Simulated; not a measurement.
# Mo2InO8Rb, PBE: a self-consistent calculation at fixed positions

Program: an electronic-structure code (development build), plane waves with its own PAW datasets. The cell is strained, with displaced atoms. It was generated, and needn't be a real material.

## Input

Lengths are in Å, energies in eV and positions fractional. Keys for the starting density, mixing and convergence are left out.

```yaml
crystal:
  lattice:
    - [5.634738, -0.064105, 0.144827]
    - [-2.872885, 4.894982, -0.096103]
    - [0.189791, -0.035847, 7.375011]
  atoms:
    - { symbol: Mo, position: [0.337616, 0.663942, 0.239233] }
    - { symbol: Mo, position: [0.657305, 0.336755, 0.765254] }
    - { symbol: In, position: [0.004234, 0.999074, 0.999573] }
    - { symbol: O, position: [0.304756, 0.664379, 0.495082] }
    - { symbol: O, position: [0.674267, 0.342122, 0.510808] }
    - { symbol: Rb, position: [0.003742, 0.01343, 0.488174] }
    - { symbol: O, position: [0.140459, 0.275836, 0.178864] }
    - { symbol: O, position: [0.697179, 0.860787, 0.173181] }
    - { symbol: O, position: [0.153471, 0.847226, 0.175325] }
    - { symbol: O, position: [0.308815, 0.154972, 0.807483] }
    - { symbol: O, position: [0.865501, 0.694579, 0.818463] }
    - { symbol: O, position: [0.842467, 0.147841, 0.825702] }
kpoints:
  mp_grid: { grid: [4, 4, 3], shift: [0.0, 0.5, 0.0] }
magnetization:
  spin_polarized: false
scf:
  occupations: { method: fermi_dirac }
  lower_state_search: "off"
hamiltonian:
  pseudopotentials: { kind: paw }
  xc: pbe
basis:
  ecutwfc: 420
```

## Result

- Free energy: -23316.3669 eV per cell, -1943.0306 eV per atom (its zero depends on the PAW datasets)
- Energy extrapolated to zero smearing: -23316.3669 eV per cell
- Valence electrons: 98
- k-points at the start of the run: 24
- Spin: not polarised

Electrons near each atom are the smooth valence density's integral over a sphere (radii in Å: Mo 1.40, In 1.40, O 0.95, Rb 1.40). The spheres may overlap, only waves up to 11 Å⁻¹ are summed, and the values aren't ionic charges.

| Atom | Electrons |
|---|---|
| Mo 1 | 13.42 |
| Mo 2 | 14.01 |
| In 3 | 12.59 |
| O 4 | 5.51 |
| O 5 | 5.54 |
| Rb 6 | 7.51 |
| O 7 | 5.76 |
| O 8 | 5.82 |
| O 9 | 5.70 |
| O 10 | 5.89 |
| O 11 | 5.80 |
| O 12 | 5.69 |

Long-wave Fourier components of the smooth valence density, as its integral over the cell times exp(-iG·r), in electrons:

| h k l | d, Å | Re | Im |
|---|---|---|---|
| 0 0 1 | 7.367 | 9.02 | 0.00 |
| 1 -1 0 | 4.919 | 9.27 | -1.13 |
| 0 1 0 | 4.862 | 10.1 | -0.89 |
| 1 0 0 | 4.824 | 10.4 | -0.81 |
| 1 -1 1 | 4.187 | 36.6 | -0.59 |
| 1 0 1 | 4.111 | -11.7 | -0.07 |
| 0 1 -1 | 4.074 | -10.1 | 1.86 |
| 0 1 1 | 4.042 | 35.0 | -1.12 |
| 1 -1 -1 | 4.001 | -12.3 | 0.63 |
| 1 0 -1 | 3.965 | 33.0 | 1.80 |
| 0 0 2 | 3.684 | -12.7 | 0.09 |
| 1 -1 2 | 3.021 | 14.4 | 0.45 |
| 1 0 2 | 2.985 | 5.16 | 1.06 |
| 0 1 -2 | 2.949 | 3.44 | 1.05 |

This state isn't known to be the ground state.
